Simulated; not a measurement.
# BrNi, HSE06: a self-consistent calculation at fixed positions

Program: an electronic-structure code (development build), plane waves with its own PAW datasets. The cell is a known structure type with other elements put in, at an estimated volume. It was generated, and needn't be a real material.

## Input

Lengths are in Å, energies in eV and positions fractional. Keys for the starting density, mixing and convergence are left out.

```yaml
crystal:
  lattice:
    - [0.0, 2.782018, 2.782018]
    - [2.782018, 0.0, 2.782018]
    - [2.782018, 2.782018, 0.0]
  atoms:
    - { symbol: Br, position: [0.5, 0.5, 0.5] }
    - { symbol: Ni, position: [0.0, 0.0, 0.0] }
kpoints:
  mp_grid: { grid: [3, 3, 3], shift: [0, 0, 0] }
magnetization:
  spin_polarized: false
scf:
  occupations: { method: fermi_dirac }
hamiltonian:
  pseudopotentials: { kind: paw }
  xc: hse06
basis:
  ecutwfc: 420
```

## Result

The hybrid ran on the mesh above. Its free energy and density were then corrected to a 6×6×6 mesh, by adding the change that a PBE run showed between the two meshes.

- Free energy: -8621.8939 eV per cell, -4310.9470 eV per atom (its zero depends on the PAW datasets)
- Valence electrons: 25
- k-points at the start of the run: 4
- Spin: not polarised

Electrons near each atom are the smooth valence density's integral over a sphere (radii in Å: Br 1.40, Ni 1.38). The spheres may overlap, only waves up to 11 Å⁻¹ are summed, and the values aren't ionic charges.

| Atom | Electrons |
|---|---|
| Br 1 | 6.02 |
| Ni 2 | 17.03 |

Long-wave Fourier components of the smooth valence density, as its integral over the cell times exp(-iG·r), in electrons:

| h k l | d, Å | Re | Im |
|---|---|---|---|
| 0 0 1 | 3.212 | 10.9 | 0.00 |
| 0 1 0 | 3.212 | 10.9 | 0.00 |
| 1 0 0 | 3.212 | 10.9 | 0.00 |
| 1 1 1 | 3.212 | 10.9 | 0.00 |
| 0 1 1 | 2.782 | 15.6 | 0.00 |
| 1 0 1 | 2.782 | 15.6 | 0.00 |
| 1 1 0 | 2.782 | 15.6 | 0.00 |
| 0 1 -1 | 1.967 | 11.2 | 0.00 |
| 1 0 -1 | 1.967 | 11.2 | 0.00 |
| 1 1 2 | 1.967 | 11.2 | 0.00 |
| 1 2 1 | 1.967 | 11.2 | 0.00 |
| 1 -1 0 | 1.967 | 11.2 | 0.00 |
| 2 1 1 | 1.967 | 11.2 | 0.00 |
| 1 1 -1 | 1.678 | 8.98 | 0.00 |

A later search on this cell and these settings reached a state 154 meV per atom lower, so the state above isn't the ground state.
